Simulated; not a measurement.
# Bi2Ag2K4, PBEsol: a self-consistent calculation at fixed positions

Program: an electronic-structure code (development build), plane waves with its own PAW datasets. The cell is strained, with displaced atoms. It was generated, and needn't be a real material. It carries a charge of -1 e.

## Input

Lengths are in Å, energies in eV and positions fractional. Keys for the starting density, mixing and convergence are left out.

```yaml
crystal:
  lattice:
    - [5.059053, 3.982337, -0.020973]
    - [5.300862, -4.287052, 0.106501]
    - [-0.051268, 0.09629, -6.102356]
  atoms:
    - { symbol: Bi, position: [0.22913, 0.779026, 0.72899], spin: 0.125 }
    - { symbol: Bi, position: [0.787978, 0.20337, 0.22607], spin: 0.125 }
    - { symbol: Ag, position: [0.500875, 0.48881, 0.058591], spin: 0.125 }
    - { symbol: Ag, position: [0.489615, 0.499556, 0.47406], spin: 0.125 }
    - { symbol: K, position: [0.695523, 0.005574, 0.728391], spin: 0.125 }
    - { symbol: K, position: [0.325401, 0.031583, 0.249764], spin: 0.125 }
    - { symbol: K, position: [0.941561, 0.67478, 0.245854], spin: 0.125 }
    - { symbol: K, position: [0.017699, 0.33073, 0.781848], spin: 0.125 }
kpoints:
  mp_grid: { grid: [3, 3, 3], shift: [0.5, 0.0, 0.0] }
magnetization:
  spin_polarized: true
scf:
  occupations: { method: fermi_dirac, width: 0.0558 }
hamiltonian:
  pseudopotentials: { kind: paw }
  xc: pbesol
basis:
  ecutwfc: 420
total_charge: -1.0
```

## Result

- Free energy: -45586.3015 eV per cell, -5698.2877 eV per atom (its zero depends on the PAW datasets)
- Energy extrapolated to zero smearing: -45586.2860 eV per cell
- Valence electrons: 105
- k-points at the start of the run: 14
- Spin: collinear, with every site's spin moment under 0.01 μB

Electrons near each atom are the smooth valence density's integral over a sphere (radii in Å: Bi 1.40, Ag 1.40, K 1.40). The spheres may overlap, only waves up to 11 Å⁻¹ are summed, and the values aren't ionic charges.

| Atom | Electrons |
|---|---|
| Bi 1 | 12.98 |
| Bi 2 | 13.09 |
| Ag 3 | 18.15 |
| Ag 4 | 18.16 |
| K 5 | 7.89 |
| K 6 | 7.88 |
| K 7 | 7.88 |
| K 8 | 7.88 |

Long-wave Fourier components of the smooth valence density, as the integral over the cell of the density times exp(-iG·r), in electrons:

| h k l | d, Å | Re | Im |
|---|---|---|---|
| 0 1 0 | 6.644 | -20.6 | -2.57 |
| 1 0 0 | 6.277 | -21.1 | 0.95 |
| 0 0 1 | 6.100 | 0.00 | -9.15 |
| 1 1 0 | 5.173 | 40.9 | 2.39 |
| 0 1 -1 | 4.572 | 10.8 | -12.0 |
| 0 1 1 | 4.418 | -11.6 | 1.96 |
| 1 0 1 | 4.405 | 15.0 | 11.2 |
| 1 0 -1 | 4.345 | -9.46 | -4.83 |
| 1 -1 0 | 4.128 | 3.86 | 1.28 |
| 1 1 -1 | 3.975 | -1.11 | 3.02 |
| 1 1 1 | 3.916 | -1.24 | -6.27 |
| 1 -1 1 | 3.468 | -15.0 | -10.7 |
| 1 -1 -1 | 3.371 | 12.8 | 9.31 |
| 0 2 0 | 3.322 | 15.8 | -2.06 |

This state isn't known to be the ground state.
